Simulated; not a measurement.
# NiF3V, a composed functional: a self-consistent calculation at fixed positions

Program: an electronic-structure code (development build), plane waves with its own PAW datasets. The cell is a known structure type with other elements put in, then strained and with its atoms displaced. It was generated, and needn't be a real material.

## Input

Lengths are in Å, energies in eV and positions fractional. Keys for the starting density, mixing and convergence are left out.

```yaml
crystal:
  lattice:
    - [3.620532, 0.019604, 0.027387]
    - [0.019604, 3.524533, 0.004663]
    - [0.027387, 0.004663, 3.783403]
  atoms:
    - { symbol: Ni, position: [0.989382, 0.978157, 0.005604] }
    - { symbol: F, position: [0.527997, 0.56791, 0.033143] }
    - { symbol: F, position: [0.010167, 0.519793, 0.496901] }
    - { symbol: F, position: [0.512563, 0.971129, 0.476528] }
    - { symbol: V, position: [0.467715, 0.470225, 0.521697] }
kpoints:
  mp_grid: { grid: [5, 5, 5], shift: [0.0, 0.5, 0.0] }
magnetization:
  spin_polarized: false
scf:
  occupations: { method: fermi_dirac, width: 0.0921 }
  lower_state_search: "off"
hamiltonian:
  pseudopotentials: { kind: paw }
  xc: { exchange: rpw86, correlation: pbe }
basis:
  ecutwfc: 420
```

## Result

- Free energy: -11243.4630 eV per cell, -2248.6926 eV per atom (its zero depends on the PAW datasets)
- Energy extrapolated to zero smearing: -11243.3671 eV per cell
- Valence electrons: 52
- k-points at the start of the run: 63
- Spin: not polarised

Electrons near each atom are the smooth valence density's integral over a sphere (radii in Å: Ni 1.38, F 0.96, V 1.40). The spheres may overlap, only waves up to 11 Å⁻¹ are summed, and the values aren't ionic charges.

| Atom | Electrons |
|---|---|
| Ni 1 | 17.18 |
| F 2 | 6.80 |
| F 3 | 6.90 |
| F 4 | 6.90 |
| V 5 | 14.60 |

Long-wave Fourier components of the smooth valence density, as its integral over the cell times exp(-iG·r), in electrons:

| h k l | d, Å | Re | Im |
|---|---|---|---|
| 0 0 1 | 3.783 | -0.45 | -1.41 |
| 1 0 0 | 3.620 | -0.17 | 0.18 |
| 0 1 0 | 3.524 | 0.14 | 4.41 |
| 1 0 1 | 2.635 | 15.7 | 3.37 |
| 1 0 -1 | 2.596 | 14.6 | 2.91 |
| 0 1 1 | 2.582 | 16.3 | 2.48 |
| 0 1 -1 | 2.576 | 14.6 | 4.68 |
| 1 1 0 | 2.539 | 13.4 | 2.96 |
| 1 -1 0 | 2.512 | 14.9 | 1.42 |
| 1 1 1 | 2.120 | 16.2 | -2.43 |
| 1 -1 1 | 2.101 | 17.5 | -0.41 |
| 1 1 -1 | 2.097 | 17.7 | -3.12 |
| 1 -1 -1 | 2.084 | 16.7 | -0.96 |
| 0 0 2 | 1.891 | 26.1 | -2.43 |

This state isn't known to be the ground state.
